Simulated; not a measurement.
# V4O10, r2SCAN: a self-consistent calculation at fixed positions

Program: an electronic-structure code (development build), plane waves with its own PAW datasets. The cell is strained, with displaced atoms. It was generated, and needn't be a real material.

## Input

Lengths are in Å, energies in eV and positions fractional. Keys for the starting density, mixing and convergence are left out.

```yaml
crystal:
  lattice:
    - [11.53650474, -0.00071383, -0.00017155]
    - [-0.0002711, 4.38166464, -0.00034521]
    - [-5.312e-05, -0.00028147, 3.5725267]
  atoms:
    - { symbol: V, position: [0.1461778, 0.0695774, 0.97831649] }
    - { symbol: V, position: [0.35877988, 0.90427165, 0.47639028] }
    - { symbol: V, position: [0.84895394, 0.11558565, 0.03008255] }
    - { symbol: V, position: [0.63524394, 0.890945, 0.46859382] }
    - { symbol: O, position: [0.99313099, 0.16617006, 0.11146436] }
    - { symbol: O, position: [0.50018258, 0.82890813, 0.60010435] }
    - { symbol: O, position: [0.15035657, 0.44214835, 0.96098108] }
    - { symbol: O, position: [0.34508647, 0.55226834, 0.40831755] }
    - { symbol: O, position: [0.84469563, 0.42641431, 0.923835] }
    - { symbol: O, position: [0.65322733, 0.55622225, 0.42500429] }
    - { symbol: O, position: [0.20306854, 0.02861932, 0.48476542] }
    - { symbol: O, position: [0.31458211, 0.95948796, 0.98124187] }
    - { symbol: O, position: [0.79667153, 0.02781433, 0.43671754] }
    - { symbol: O, position: [0.69028992, 0.93596178, 0.95195109] }
kpoints:
  mp_grid: { grid: [2, 4, 5], shift: [0.0, 0.5, 0.0] }
magnetization:
  spin_polarized: false
scf:
  occupations: { method: fermi_dirac, width: 0.0226 }
  lower_state_search: "off"
hamiltonian:
  pseudopotentials: { kind: paw }
  xc: r2scan
basis:
  ecutwfc: 500
```

## Result

- Free energy: -17354.7146 eV per cell, -1239.6225 eV per atom (its zero depends on the PAW datasets)
- Energy extrapolated to zero smearing: -17354.7146 eV per cell
- Valence electrons: 112
- k-points at the start of the run: 20
- Spin: not polarised

Electrons near each atom are the smooth valence density's integral over a sphere (radii in Å: V 1.40, O 0.95). The spheres may overlap, only waves up to 11 Å⁻¹ are summed, and the values aren't ionic charges.

| Atom | Electrons |
|---|---|
| V 1 | 13.73 |
| V 2 | 14.80 |
| V 3 | 16.01 |
| V 4 | 15.27 |
| O 5 | 5.80 |
| O 6 | 5.94 |
| O 7 | 5.64 |
| O 8 | 5.75 |
| O 9 | 6.11 |
| O 10 | 5.90 |
| O 11 | 5.82 |
| O 12 | 5.82 |
| O 13 | 5.93 |
| O 14 | 5.80 |

Long-wave Fourier components of the smooth valence density, as its integral over the cell times exp(-iG·r), in electrons:

| h k l | d, Å | Re | Im |
|---|---|---|---|
| 1 0 0 | 11.537 | -2.26 | 0.37 |
| 2 0 0 | 5.768 | -24.2 | 0.25 |
| 0 1 0 | 4.382 | 38.3 | 2.01 |
| 1 -1 0 | 4.096 | -2.37 | 27.7 |
| 1 1 0 | 4.096 | 0.42 | -30.6 |
| 3 0 0 | 3.845 | 0.08 | 0.09 |
| 0 0 1 | 3.572 | 0.62 | -5.66 |
| 2 -1 0 | 3.489 | -14.0 | -0.89 |
| 2 1 0 | 3.489 | -6.29 | 0.35 |
| 1 0 -1 | 3.413 | 30.6 | 1.62 |
| 1 0 1 | 3.413 | 34.6 | -0.85 |
| 2 0 -1 | 3.037 | -4.57 | -0.83 |
| 2 0 1 | 3.037 | 1.76 | 1.94 |
| 3 -1 0 | 2.890 | -0.88 | -19.1 |

This state isn't known to be the ground state.
